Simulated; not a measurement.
# RhS4Mo2, r2SCAN: a self-consistent calculation at fixed positions

Program: an electronic-structure code (development build), plane waves with its own PAW datasets. The cell is a known structure type with other elements put in, at an estimated volume. It was generated, and needn't be a real material.

## Input

Lengths are in Å, energies in eV and positions fractional. Keys for the starting density, mixing and convergence are left out.

```yaml
crystal:
  lattice:
    - [0.0, 3.310368, 0.0]
    - [3.732301, -1.655184, 5.214683]
    - [2.879848, 0.0, -5.214683]
  atoms:
    - { symbol: Rh, position: [0.0, 0.0, 0.0] }
    - { symbol: S, position: [0.3622, 0.7244, 0.0228] }
    - { symbol: S, position: [0.6378, 0.2756, 0.9772] }
    - { symbol: S, position: [0.1045, 0.209, 0.4411] }
    - { symbol: S, position: [0.8955, 0.791, 0.5589] }
    - { symbol: Mo, position: [0.2569, 0.5138, 0.3095] }
    - { symbol: Mo, position: [0.7431, 0.4862, 0.6905] }
kpoints:
  mp_grid: { grid: [6, 3, 4], shift: [0.0, 0.0, 0.5] }
magnetization:
  spin_polarized: false
scf:
  occupations: { method: fermi_dirac }
  lower_state_search: "off"
hamiltonian:
  pseudopotentials: { kind: paw }
  xc: r2scan
basis:
  ecutwfc: 500
```

## Result

- Free energy: -19978.9218 eV per cell, -2854.1317 eV per atom (its zero depends on the PAW datasets)
- Energy extrapolated to zero smearing: -19978.8713 eV per cell
- Valence electrons: 69
- k-points at the start of the run: 36
- Spin: not polarised

Electrons near each atom are the smooth valence density's integral over a sphere (radii in Å: Rh 1.40, S 1.32, Mo 1.40). The spheres may overlap, only waves up to 11 Å⁻¹ are summed, and the values aren't ionic charges.

| Atom | Electrons |
|---|---|
| Rh 1 | 16.44 |
| S 2 | 5.52 |
| S 3 | 5.52 |
| S 4 | 5.62 |
| S 5 | 5.62 |
| Mo 6 | 12.80 |
| Mo 7 | 12.80 |

Long-wave Fourier components of the smooth valence density, as its integral over the cell times exp(-iG·r), in electrons:

| h k l | d, Å | Re | Im |
|---|---|---|---|
| 0 1 0 | 5.788 | -7.50 | 0.00 |
| 0 0 1 | 5.377 | 6.67 | 0.00 |
| 0 1 -1 | 5.215 | 19.1 | 0.00 |
| 0 1 1 | 3.295 | 15.4 | 0.00 |
| 0 2 -1 | 3.184 | 8.43 | 0.00 |
| 1 0 0 | 3.183 | 11.3 | 0.00 |
| 1 -1 0 | 3.183 | 11.3 | 0.00 |
| 0 1 -2 | 2.976 | 17.9 | 0.00 |
| 0 2 0 | 2.894 | 16.1 | 0.00 |
| 1 0 -1 | 2.893 | 19.2 | 0.00 |
| 1 -1 1 | 2.893 | 19.2 | 0.00 |
| 0 0 2 | 2.688 | 7.03 | 0.00 |
| 0 2 -2 | 2.607 | -8.43 | 0.00 |
| 1 0 1 | 2.607 | -9.21 | 0.00 |

This state isn't known to be the ground state.
